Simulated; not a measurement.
# Rb2CrCl4, a composed functional: a self-consistent calculation at fixed positions

Program: an electronic-structure code (development build), plane waves with its own PAW datasets. The cell matches entry 1533153 of the Crystallography Open Database, at 1.009 times its volume per atom.

## Input

Lengths are in Å, energies in eV and positions fractional. Keys for the starting density, mixing and convergence are left out.

```yaml
crystal:
  lattice:
    - [-2.57871186, 2.57871186, 7.90815]
    - [2.57871186, -2.57871186, 7.90815]
    - [2.57871186, 2.57871186, -7.90815]
  atoms:
    - { symbol: Rb, position: [0.362, 0.362, 0.0] }
    - { symbol: Rb, position: [0.638, 0.638, 0.0] }
    - { symbol: Cr, position: [0.0, 0.0, 0.0] }
    - { symbol: Cl, position: [0.6544, 0.1544, 0.5] }
    - { symbol: Cl, position: [0.1544, 0.6544, 0.5] }
    - { symbol: Cl, position: [0.3456, 0.8456, 0.5] }
    - { symbol: Cl, position: [0.8456, 0.3456, 0.5] }
kpoints:
  mp_grid: { grid: [4, 4, 5], shift: [0.0, 0.0, 0.0] }
magnetization:
  spin_polarized: false
scf:
  occupations: { method: fermi_dirac, width: 0.106 }
  lower_state_search: "off"
hamiltonian:
  pseudopotentials: { kind: paw }
  xc: { exchange: { rpbe: 0.62, b88: 0.38 }, correlation: pbe }
basis:
  ecutwfc: 420
```

## Result

- Free energy: -14265.7060 eV per cell, -2037.9580 eV per atom (its zero depends on the PAW datasets)
- Energy extrapolated to zero smearing: -14265.3891 eV per cell
- Valence electrons: 60
- k-points at the start of the run: 27
- Spin: not polarised

Electrons near each atom are the smooth valence density's integral over a sphere (radii in Å: Rb 1.40, Cr 1.40, Cl 1.28). The spheres may overlap, only waves up to 11 Å⁻¹ are summed, and the values aren't ionic charges.

| Atom | Electrons |
|---|---|
| Rb 1 | 7.75 |
| Rb 2 | 7.75 |
| Cr 3 | 12.38 |
| Cl 4 | 6.25 |
| Cl 5 | 6.25 |
| Cl 6 | 6.25 |
| Cl 7 | 6.25 |

Long-wave Fourier components of the smooth valence density, as its integral over the cell times exp(-iG·r), in electrons:

| h k l | d, Å | Re | Im |
|---|---|---|---|
| 1 1 -1 | 7.908 | 0.89 | 0.00 |
| 0 1 0 | 4.903 | 3.15 | 0.00 |
| 0 1 -1 | 4.903 | 3.15 | 0.00 |
| 1 0 0 | 4.903 | 3.15 | 0.00 |
| 1 0 -1 | 4.903 | 3.15 | 0.00 |
| 2 2 -2 | 3.954 | -14.6 | 0.00 |
| 1 2 -1 | 3.687 | 19.4 | 0.00 |
| 1 2 -2 | 3.687 | 19.4 | 0.00 |
| 2 1 -1 | 3.687 | 19.4 | 0.00 |
| 2 1 -2 | 3.687 | 19.4 | 0.00 |
| 0 0 1 | 3.647 | 2.75 | 0.00 |
| 1 -1 0 | 3.647 | 2.75 | 0.00 |
| 1 1 0 | 3.312 | 14.0 | 0.00 |
| 0 2 -1 | 3.312 | 14.0 | 0.00 |

This state isn't known to be the ground state.
